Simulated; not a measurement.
# Se2Na2K2O8Ta2In2, PBE: a self-consistent calculation at fixed positions

Program: an electronic-structure code (development build), plane waves with its own PAW datasets. The cell is a stack of two films. It was generated, and needn't be a real material.

## Input

Lengths are in Å, energies in eV and positions fractional. Keys for the starting density, mixing and convergence are left out.

```yaml
crystal:
  lattice:
    - [6.873424, 0.353396, 0.057846]
    - [0.259206, 4.979722, 0.008275]
    - [0.08536, 0.016647, 9.913684]
  atoms:
    - { symbol: Se, position: [0.444711, 0.709717, 0.138288] }
    - { symbol: Se, position: [0.020248, 0.207708, 0.395692] }
    - { symbol: Na, position: [0.234899, 0.212219, 0.130888] }
    - { symbol: Na, position: [0.245785, 0.726305, 0.37312] }
    - { symbol: K, position: [0.88767, 0.702524, 0.127944] }
    - { symbol: K, position: [0.584991, 0.21397, 0.380743] }
    - { symbol: O, position: [0.752465, 0.850554, 0.711717] }
    - { symbol: O, position: [0.756249, 0.134484, 0.937054] }
    - { symbol: O, position: [0.517977, 0.637064, 0.940939] }
    - { symbol: O, position: [0.509727, 0.348952, 0.717711] }
    - { symbol: O, position: [0.02747, 0.310598, 0.739617] }
    - { symbol: O, position: [0.044141, 0.671605, 0.927806] }
    - { symbol: O, position: [0.223948, 0.183781, 0.929079] }
    - { symbol: O, position: [0.239862, 0.808215, 0.734542] }
    - { symbol: Ta, position: [0.308348, 0.488575, 0.838107] }
    - { symbol: Ta, position: [0.96026, 0.980833, 0.835457] }
    - { symbol: In, position: [0.804405, 0.498986, 0.621661] }
    - { symbol: In, position: [0.463738, 0.006399, 0.619625] }
kpoints:
  mp_grid: { grid: [3, 4, 2], shift: [0.5, 0.0, 0.0] }
magnetization:
  spin_polarized: false
scf:
  occupations: { method: fermi_dirac }
  lower_state_search: "off"
hamiltonian:
  pseudopotentials: { kind: paw }
  xc: pbe
basis:
  ecutwfc: 420
```

## Result

- Free energy: -52592.0296 eV per cell, -2921.7794 eV per atom (its zero depends on the PAW datasets)
- Energy extrapolated to zero smearing: -52592.0196 eV per cell
- Valence electrons: 168
- k-points at the start of the run: 14
- Spin: not polarised

Electrons near each atom are the smooth valence density's integral over a sphere (radii in Å: Se 1.40, Na 1.40, K 1.40, O 0.95, Ta 1.40, In 1.40). The spheres may overlap, only waves up to 11 Å⁻¹ are summed, and the values aren't ionic charges.

| Atom | Electrons |
|---|---|
| Se 1 | 14.99 |
| Se 2 | 14.95 |
| Na 3 | 8.54 |
| Na 4 | 8.32 |
| K 5 | 7.96 |
| K 6 | 7.94 |
| O 7 | 5.72 |
| O 8 | 5.66 |
| O 9 | 5.56 |
| O 10 | 5.76 |
| O 11 | 5.72 |
| O 12 | 5.84 |
| O 13 | 5.74 |
| O 14 | 5.76 |
| Ta 15 | 11.94 |
| Ta 16 | 12.06 |
| In 17 | 11.56 |
| In 18 | 11.59 |

Long-wave Fourier components of the smooth valence density, as its integral over the cell times exp(-iG·r), in electrons:

| h k l | d, Å | Re | Im |
|---|---|---|---|
| 0 0 1 | 9.913 | 10.1 | 24.7 |
| 1 0 0 | 6.845 | 2.00 | -15.2 |
| 1 0 1 | 5.677 | -9.69 | -8.29 |
| 1 0 -1 | 5.589 | 6.93 | -14.6 |
| 0 1 0 | 4.960 | 0.29 | -0.31 |
| 0 0 2 | 4.956 | -12.7 | 6.17 |
| 0 1 1 | 4.439 | -3.91 | 17.5 |
| 0 1 -1 | 4.432 | -8.20 | 17.0 |
| 1 1 0 | 4.229 | 6.82 | -12.1 |
| 1 0 2 | 4.047 | 13.2 | 31.5 |
| 1 0 -2 | 3.983 | -11.3 | -21.5 |
| 1 1 1 | 3.907 | -10.1 | 10.1 |
| 1 1 -1 | 3.873 | 17.6 | 13.9 |
| 1 -1 0 | 3.833 | 4.01 | 15.0 |

This state isn't known to be the ground state.
